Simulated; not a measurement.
# As4Ag2Nd2, PBE: a self-consistent calculation at fixed positions

Program: an electronic-structure code (development build), plane waves with its own PAW datasets. The cell is disordered. It was generated, and needn't be a real material.

## Input

Lengths are in Å, energies in eV and positions fractional. Keys for the starting density, mixing and convergence are left out.

```yaml
crystal:
  lattice:
    - [6.229304, -0.614626, -0.456901]
    - [-0.317358, 4.325155, 0.341387]
    - [0.369946, 1.079694, 6.637181]
  atoms:
    - { symbol: As, position: [0.851177, 0.482, 0.653877] }
    - { symbol: As, position: [0.259342, 0.284848, 0.946935] }
    - { symbol: Ag, position: [0.53689, 0.166847, 0.24114] }
    - { symbol: Ag, position: [0.841847, 0.766994, 0.269127] }
    - { symbol: Nd, position: [0.606305, 0.850567, 0.852596] }
    - { symbol: Nd, position: [0.297865, 0.513783, 0.497818] }
    - { symbol: As, position: [0.905976, 0.372414, 0.045825] }
    - { symbol: As, position: [0.134018, 0.812444, 0.808096] }
kpoints:
  mp_grid: { grid: [3, 4, 3], shift: [0.5, 0.5, 0.0] }
magnetization:
  spin_polarized: false
scf:
  occupations: { method: fermi_dirac }
  lower_state_search: "off"
hamiltonian:
  pseudopotentials: { kind: paw }
  xc: pbe
basis:
  ecutwfc: 420
```

## Result

- Free energy: -49265.2970 eV per cell, -6158.1621 eV per atom (its zero depends on the PAW datasets)
- Energy extrapolated to zero smearing: -49264.6863 eV per cell
- Valence electrons: 126
- k-points at the start of the run: 18
- Spin: not polarised

Electrons near each atom are the smooth valence density's integral over a sphere (radii in Å: As 1.40, Ag 1.40, Nd 1.40). The spheres may overlap, only waves up to 11 Å⁻¹ are summed, and the values aren't ionic charges.

| Atom | Electrons |
|---|---|
| As 1 | 14.25 |
| As 2 | 14.31 |
| Ag 3 | 18.17 |
| Ag 4 | 18.16 |
| Nd 5 | 11.63 |
| Nd 6 | 11.54 |
| As 7 | 14.33 |
| As 8 | 14.39 |

Long-wave Fourier components of the smooth valence density, as its integral over the cell times exp(-iG·r), in electrons:

| h k l | d, Å | Re | Im |
|---|---|---|---|
| 0 0 1 | 6.549 | 17.2 | -0.76 |
| 1 0 0 | 6.179 | 7.68 | 9.39 |
| 1 0 1 | 4.513 | 22.4 | 8.66 |
| 1 0 -1 | 4.476 | -13.9 | -13.9 |
| 0 1 0 | 4.167 | -12.7 | -0.51 |
| 0 1 1 | 3.953 | -1.48 | -21.9 |
| 1 -1 0 | 3.770 | -7.58 | -15.1 |
| 1 -1 -1 | 3.599 | 5.86 | 8.91 |
| 0 0 2 | 3.275 | -15.6 | 6.67 |
| 1 1 0 | 3.208 | -25.4 | 12.6 |
| 0 1 -1 | 3.198 | 17.7 | -3.94 |
| 1 1 1 | 3.113 | 12.2 | 2.10 |
| 2 0 0 | 3.089 | -8.23 | 13.7 |
| 1 -1 1 | 3.013 | -6.17 | -3.86 |

This state isn't known to be the ground state.
